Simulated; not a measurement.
# Pd4Ge4Yb2Cl2O4H4, PBE: a self-consistent calculation at fixed positions

Program: an electronic-structure code (development build), plane waves with its own PAW datasets. The cell is a stack of two films. It was generated, and needn't be a real material.

## Input

Lengths are in Å, energies in eV and positions fractional. Keys for the starting density, mixing and convergence are left out.

```yaml
crystal:
  lattice:
    - [6.375523, 0.013657, 0.003645]
    - [-0.007476, -3.475233, 0.045206]
    - [0.006883, -0.15597, 12.454176]
  atoms:
    - { symbol: Pd, position: [0.200573, 0.914942, 0.048792] }
    - { symbol: Pd, position: [0.878295, 0.403778, 0.044071] }
    - { symbol: Pd, position: [0.708943, 0.439682, 0.27635] }
    - { symbol: Pd, position: [0.371629, 0.914781, 0.279361] }
    - { symbol: Ge, position: [0.611188, 0.910936, 0.130871] }
    - { symbol: Ge, position: [0.461277, 0.409863, 0.425848] }
    - { symbol: Ge, position: [0.122214, 0.418919, 0.184267] }
    - { symbol: Ge, position: [0.966051, 0.914941, 0.368163] }
    - { symbol: Yb, position: [0.727692, 0.062104, 0.931063] }
    - { symbol: Yb, position: [0.653948, 0.534153, 0.647177] }
    - { symbol: Cl, position: [0.053603, 0.537022, 0.893419] }
    - { symbol: Cl, position: [0.327576, 0.034742, 0.666548] }
    - { symbol: O, position: [0.583512, 0.519671, 0.842274] }
    - { symbol: O, position: [0.825522, 0.035984, 0.730472] }
    - { symbol: H, position: [0.419264, 0.540887, 0.853625] }
    - { symbol: H, position: [0.96358, 0.043964, 0.72025] }
    - { symbol: O, position: [0.955726, 0.546166, 0.550859] }
    - { symbol: O, position: [0.682605, 0.040527, 0.506508] }
    - { symbol: H, position: [0.097499, 0.55089, 0.608297] }
    - { symbol: H, position: [0.299871, 0.026596, 0.966297] }
kpoints:
  mp_grid: { grid: [3, 5, 2], shift: [0.0, 0.0, 0.5] }
magnetization:
  spin_polarized: false
scf:
  occupations: { method: methfessel_paxton, width: 0.022 }
  lower_state_search: "off"
hamiltonian:
  pseudopotentials: { kind: paw }
  xc: pbe
basis:
  ecutwfc: 420
```

## Result

- Free energy: -77154.8187 eV per cell, -3857.7409 eV per atom (its zero depends on the PAW datasets)
- Energy extrapolated to zero smearing: -77154.8186 eV per cell
- Valence electrons: 218
- k-points at the start of the run: 15
- Spin: not polarised

Electrons near each atom are the smooth valence density's integral over a sphere (radii in Å: Pd 1.40, Ge 1.40, Yb 1.40, Cl 1.28, O 0.95, H 0.66). The spheres may overlap, only waves up to 11 Å⁻¹ are summed, and the values aren't ionic charges.

| Atom | Electrons |
|---|---|
| Pd 1 | 17.86 |
| Pd 2 | 18.23 |
| Pd 3 | 17.47 |
| Pd 4 | 17.50 |
| Ge 5 | 13.14 |
| Ge 6 | 12.80 |
| Ge 7 | 13.16 |
| Ge 8 | 12.53 |
| Yb 9 | 22.83 |
| Yb 10 | 22.08 |
| Cl 11 | 6.41 |
| Cl 12 | 6.26 |
| O 13 | 5.81 |
| O 14 | 5.95 |
| H 15 | 0.84 |
| H 16 | 1.28 |
| O 17 | 5.58 |
| O 18 | 5.48 |
| H 19 | 0.70 |
| H 20 | 1.06 |

Long-wave Fourier components of the smooth valence density, as its integral over the cell times exp(-iG·r), in electrons:

| h k l | d, Å | Re | Im |
|---|---|---|---|
| 0 0 1 | 12.451 | 21.3 | -29.2 |
| 1 0 0 | 6.375 | -10.3 | 43.7 |
| 0 0 2 | 6.226 | 2.35 | -9.71 |
| 1 0 1 | 5.678 | -2.74 | -1.70 |
| 1 0 -1 | 5.672 | 44.2 | 5.54 |
| 1 0 2 | 4.457 | 13.9 | 4.40 |
| 1 0 -2 | 4.452 | 21.0 | 8.15 |
| 0 0 3 | 4.150 | 35.1 | 13.0 |
| 1 0 3 | 3.480 | -16.2 | 1.04 |
| 1 0 -3 | 3.476 | 21.3 | 23.6 |
| 0 1 0 | 3.474 | -0.98 | -2.08 |
| 0 1 1 | 3.369 | 24.2 | -11.7 |
| 0 1 -1 | 3.325 | 18.8 | 1.60 |
| 2 0 0 | 3.188 | -21.5 | -20.0 |

This state isn't known to be the ground state.
